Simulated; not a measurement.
# Cs2Ag2Cl4, a composed functional: a self-consistent calculation at fixed positions

Program: an electronic-structure code (development build), plane waves with its own PAW datasets. The cell is a known structure type with other elements put in, at an estimated volume. It was generated, and needn't be a real material.

## Input

Lengths are in Å, energies in eV and positions fractional. Keys for the starting density, mixing and convergence are left out.

```yaml
crystal:
  lattice:
    - [0.0, 4.425005, 0.0]
    - [9.620207, -2.212502, 0.0]
    - [0.0, 0.0, -5.75153]
  atoms:
    - { symbol: Cs, position: [0.583, 0.166, 0.75] }
    - { symbol: Cs, position: [0.417, 0.834, 0.25] }
    - { symbol: Ag, position: [0.2, 0.4, 0.25] }
    - { symbol: Ag, position: [0.8, 0.6, 0.75] }
    - { symbol: Cl, position: [0.929, 0.858, 0.75] }
    - { symbol: Cl, position: [0.071, 0.142, 0.25] }
    - { symbol: Cl, position: [0.22, 0.44, 0.75] }
    - { symbol: Cl, position: [0.78, 0.56, 0.25] }
kpoints:
  mp_grid: { grid: [4, 2, 3], shift: [0.0, 0.5, 0.5] }
magnetization:
  spin_polarized: false
scf:
  occupations: { method: fermi_dirac, width: 0.0614 }
  lower_state_search: "off"
hamiltonian:
  pseudopotentials: { kind: paw }
  xc: { exchange: r2scan, correlation: pbe }
basis:
  ecutwfc: 500
```

## Result

- Free energy: -30924.3381 eV per cell, -3865.5423 eV per atom (its zero depends on the PAW datasets)
- Energy extrapolated to zero smearing: -30924.3381 eV per cell
- Valence electrons: 84
- k-points at the start of the run: 8
- Spin: not polarised

Electrons near each atom are the smooth valence density's integral over a sphere (radii in Å: Cs 1.40, Ag 1.40, Cl 1.28). The spheres may overlap, only waves up to 11 Å⁻¹ are summed, and the values aren't ionic charges.

| Atom | Electrons |
|---|---|
| Cs 1 | 6.69 |
| Cs 2 | 6.69 |
| Ag 3 | 17.90 |
| Ag 4 | 17.90 |
| Cl 5 | 6.26 |
| Cl 6 | 6.26 |
| Cl 7 | 6.25 |
| Cl 8 | 6.25 |

Long-wave Fourier components of the smooth valence density, as its integral over the cell times exp(-iG·r), in electrons:

| h k l | d, Å | Re | Im |
|---|---|---|---|
| 0 1 0 | 9.620 | -25.4 | 0.00 |
| 0 1 1 | 4.937 | -13.7 | 0.00 |
| 0 1 -1 | 4.937 | 13.7 | 0.00 |
| 0 2 0 | 4.810 | 9.98 | 0.00 |
| 1 0 0 | 4.312 | 12.0 | 0.00 |
| 1 -1 0 | 4.312 | 12.0 | 0.00 |
| 0 2 1 | 3.690 | 19.5 | 0.00 |
| 0 2 -1 | 3.690 | -19.5 | 0.00 |
| 1 1 0 | 3.642 | -25.9 | 0.00 |
| 1 -2 0 | 3.642 | -25.9 | 0.00 |
| 1 0 1 | 3.450 | -25.5 | 0.00 |
| 1 0 -1 | 3.450 | 25.5 | 0.00 |
| 1 -1 1 | 3.450 | 25.5 | 0.00 |
| 1 -1 -1 | 3.450 | -25.5 | 0.00 |

This state isn't known to be the ground state.
